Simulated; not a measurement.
# Ir2TaSb2, HSE06: a self-consistent calculation at fixed positions

Program: an electronic-structure code (development build), plane waves with its own PAW datasets. The cell is a known structure type with other elements put in, at an estimated volume. It was generated, and needn't be a real material.

## Input

Lengths are in Å, energies in eV and positions fractional. Keys for the starting density, mixing and convergence are left out.

```yaml
crystal:
  lattice:
    - [0.0, 4.347635, 0.0]
    - [4.347635, 0.0, 0.0]
    - [2.173817, 2.173817, -5.25208]
  atoms:
    - { symbol: Ir, position: [0.75, 0.25, 0.5] }
    - { symbol: Ir, position: [0.25, 0.75, 0.5] }
    - { symbol: Ta, position: [0.0, 0.0, 0.0] }
    - { symbol: Sb, position: [0.375, 0.375, 0.25] }
    - { symbol: Sb, position: [0.625, 0.625, 0.75] }
kpoints:
  mp_grid: { grid: [3, 3, 2], shift: [0, 0, 0] }
magnetization:
  spin_polarized: false
scf:
  occupations: { method: fermi_dirac }
hamiltonian:
  pseudopotentials: { kind: paw }
  xc: hse06
basis:
  ecutwfc: 420
```

## Result

The hybrid ran on the mesh above. Its free energy and density were then corrected to a 5×5×4 mesh, by adding the change that a PBE run showed between the two meshes.

- Free energy: -46780.6976 eV per cell, -9356.1395 eV per atom (its zero depends on the PAW datasets)
- Valence electrons: 77
- k-points at the start of the run: 8
- Spin: not polarised

Electrons near each atom are the smooth valence density's integral over a sphere (radii in Å: Ir 1.40, Ta 1.40, Sb 1.40). The spheres may overlap, only waves up to 11 Å⁻¹ are summed, and the values aren't ionic charges.

| Atom | Electrons |
|---|---|
| Ir 1 | 16.25 |
| Ir 2 | 16.25 |
| Ta 3 | 10.62 |
| Sb 4 | 13.53 |
| Sb 5 | 13.53 |

Long-wave Fourier components of the smooth valence density, as its integral over the cell times exp(-iG·r), in electrons:

| h k l | d, Å | Re | Im |
|---|---|---|---|
| 0 0 1 | 5.252 | -18.4 | 0.00 |
| 0 1 0 | 4.017 | -6.81 | 0.00 |
| 0 1 1 | 4.017 | -6.81 | 0.00 |
| 1 0 1 | 4.017 | -6.81 | 0.00 |
| 1 0 0 | 4.017 | -6.81 | 0.00 |
| 1 -1 0 | 3.074 | 4.03 | 0.00 |
| 1 1 1 | 3.074 | 4.04 | 0.00 |
| 0 1 2 | 2.727 | 17.1 | 0.00 |
| 0 1 -1 | 2.727 | 17.1 | 0.00 |
| 1 0 2 | 2.727 | 17.1 | 0.00 |
| 1 0 -1 | 2.727 | 17.1 | 0.00 |
| 1 1 2 | 2.653 | 22.9 | 0.00 |
| 1 -1 1 | 2.653 | 22.9 | 0.00 |
| 1 -1 -1 | 2.653 | 22.9 | 0.00 |

This state isn't known to be the ground state.
